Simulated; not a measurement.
# MgCo3N, a composed functional: a self-consistent calculation at fixed positions

Program: an electronic-structure code (development build), plane waves with its own PAW datasets. The cell is a known structure type with other elements put in, then strained and with its atoms displaced. It was generated, and needn't be a real material.

## Input

Lengths are in Å, energies in eV and positions fractional. Keys for the starting density, mixing and convergence are left out.

```yaml
crystal:
  lattice:
    - [3.595935, 0.040185, 0.015928]
    - [0.040185, 3.536862, 0.010768]
    - [0.015928, 0.010768, 3.590721]
  atoms:
    - { symbol: Mg, position: [0.970368, 0.030159, 0.984723], spin: 0.0 }
    - { symbol: Co, position: [0.986729, 0.505931, 0.511706], spin: 3.0 }
    - { symbol: Co, position: [0.510524, 0.974367, 0.50068], spin: 3.0 }
    - { symbol: Co, position: [0.4912, 0.53245, 0.998606], spin: 3.0 }
    - { symbol: "N", position: [0.472193, 0.538921, 0.512603], spin: 0.0 }
kpoints:
  mp_grid: { grid: [5, 5, 5], shift: [0, 0, 0] }
magnetization:
  spin_polarized: true
scf:
  occupations: { method: fermi_dirac }
hamiltonian:
  pseudopotentials: { kind: paw }
  xc:
    exchange: pbe
    correlation: pbe
    exx: [{ coeff: 0.191, omega: 1.088 }, { coeff: 0.125 }]
basis:
  ecutwfc: 420
```

## Result

- Free energy: -17680.2148 eV per cell, -3536.0430 eV per atom (its zero depends on the PAW datasets)
- Energy extrapolated to zero smearing: -17680.2023 eV per cell
- Valence electrons: 66
- k-points at the start of the run: 63
- Spin: collinear
- Total spin moment of the cell: about 3.2 μB

Electrons near each atom are the smooth valence density's integral over a sphere (radii in Å: Mg 1.40, Co 1.39, N 1.02). The spheres may overlap, only waves up to 11 Å⁻¹ are summed, and the values aren't ionic charges. The spin moments are the program's own, from other spheres that don't overlap.

| Atom | Electrons | Spin moment, μB |
|---|---|---|
| Mg 1 | 9.81 | -0.05 |
| Co 2 | 18.04 | 1.11 |
| Co 3 | 18.47 | 0.93 |
| Co 4 | 18.06 | 1.10 |
| N 5 | 5.86 | 0.09 |

Long-wave Fourier components of the smooth valence density, as its integral over the cell times exp(-iG·r), in electrons:

| h k l | d, Å | Re | Im |
|---|---|---|---|
| 1 0 0 | 3.595 | -9.71 | 2.11 |
| 0 0 1 | 3.591 | -9.61 | 2.24 |
| 0 1 0 | 3.536 | -9.46 | 4.94 |
| 1 0 1 | 2.552 | -2.41 | 0.46 |
| 1 1 0 | 2.550 | -2.21 | -3.58 |
| 1 0 -1 | 2.530 | -2.10 | -1.72 |
| 0 1 1 | 2.527 | -2.01 | -2.39 |
| 0 1 -1 | 2.512 | -2.01 | -1.39 |
| 1 -1 0 | 2.493 | -2.81 | 7.71 |
| 1 1 1 | 2.089 | 33.3 | 0.14 |
| 1 1 -1 | 2.069 | 32.9 | 0.03 |
| 1 -1 1 | 2.050 | 31.8 | 2.68 |
| 1 -1 -1 | 2.046 | 32.2 | 2.66 |
| 2 0 0 | 1.798 | 32.4 | 3.82 |

This state isn't known to be the ground state.
